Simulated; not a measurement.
# Ga2Mn6C2, r2SCAN: a self-consistent calculation at fixed positions

Program: an electronic-structure code (development build), plane waves with its own PAW datasets. The cell is a slab in vacuum. It was generated, and needn't be a real material.

## Input

Lengths are in Å, energies in eV and positions fractional. Keys for the starting density, mixing and convergence are left out.

```yaml
crystal:
  lattice:
    - [3.900297, 0.0, 0.0]
    - [-0.000286, 3.984877, 0.0]
    - [0.0, 0.0, 20.99592]
  atoms:
    - { symbol: Ga, position: [0.986741, 0.976383, 0.139041] }
    - { symbol: Ga, position: [0.906873, 0.007261, 0.339489] }
    - { symbol: Mn, position: [0.514795, 0.001623, 0.05192] }
    - { symbol: Mn, position: [0.463015, 0.987287, 0.232522] }
    - { symbol: Mn, position: [0.451256, 0.499736, 0.152489] }
    - { symbol: Mn, position: [0.503804, 0.522115, 0.343306] }
    - { symbol: Mn, position: [0.975073, 0.445051, 0.057508] }
    - { symbol: Mn, position: [0.928324, 0.503784, 0.242394] }
    - { symbol: C, position: [0.481605, 0.444335, 0.058693] }
    - { symbol: C, position: [0.466765, 0.493577, 0.237159] }
kpoints:
  mp_grid: { grid: [5, 5, 1], shift: [0.0, 0.0, 0.0] }
magnetization:
  spin_polarized: false
scf:
  occupations: { method: gaussian, width: 0.2024 }
  lower_state_search: "off"
hamiltonian:
  pseudopotentials: { kind: paw }
  xc: r2scan
basis:
  ecutwfc: 500
```

## Result

- Free energy: -31497.0678 eV per cell, -3149.7068 eV per atom (its zero depends on the PAW datasets)
- Energy extrapolated to zero smearing: -31496.8400 eV per cell
- Valence electrons: 124
- k-points at the start of the run: 13
- Spin: not polarised

Electrons near each atom are the smooth valence density's integral over a sphere (radii in Å: Ga 1.40, Mn 1.40, C 1.06). The spheres may overlap, only waves up to 11 Å⁻¹ are summed, and the values aren't ionic charges.

| Atom | Electrons |
|---|---|
| Ga 1 | 12.13 |
| Ga 2 | 11.91 |
| Mn 3 | 14.83 |
| Mn 4 | 14.83 |
| Mn 5 | 15.22 |
| Mn 6 | 14.15 |
| Mn 7 | 14.87 |
| Mn 8 | 14.94 |
| C 9 | 4.10 |
| C 10 | 4.28 |

Long-wave Fourier components of the smooth valence density, as its integral over the cell times exp(-iG·r), in electrons:

| h k l | d, Å | Re | Im |
|---|---|---|---|
| 0 0 1 | 20.996 | 36.1 | -90.3 |
| 0 0 2 | 10.498 | -25.3 | -27.4 |
| 0 0 3 | 6.999 | 10.2 | -10.2 |
| 0 0 4 | 5.249 | -3.63 | -25.8 |
| 0 0 5 | 4.199 | -2.72 | -8.10 |
| 0 1 0 | 3.985 | -8.23 | -1.42 |
| 0 1 1 | 3.915 | 0.79 | 2.66 |
| 0 1 -1 | 3.915 | -2.06 | -11.6 |
| 1 0 0 | 3.900 | -11.0 | 7.81 |
| 1 0 1 | 3.835 | 3.68 | 5.95 |
| 1 0 -1 | 3.835 | -7.44 | -10.7 |
| 0 1 2 | 3.725 | 1.70 | -4.93 |
| 0 1 -2 | 3.725 | 7.27 | -6.31 |
| 1 0 2 | 3.656 | -2.68 | -0.64 |

This state isn't known to be the ground state.
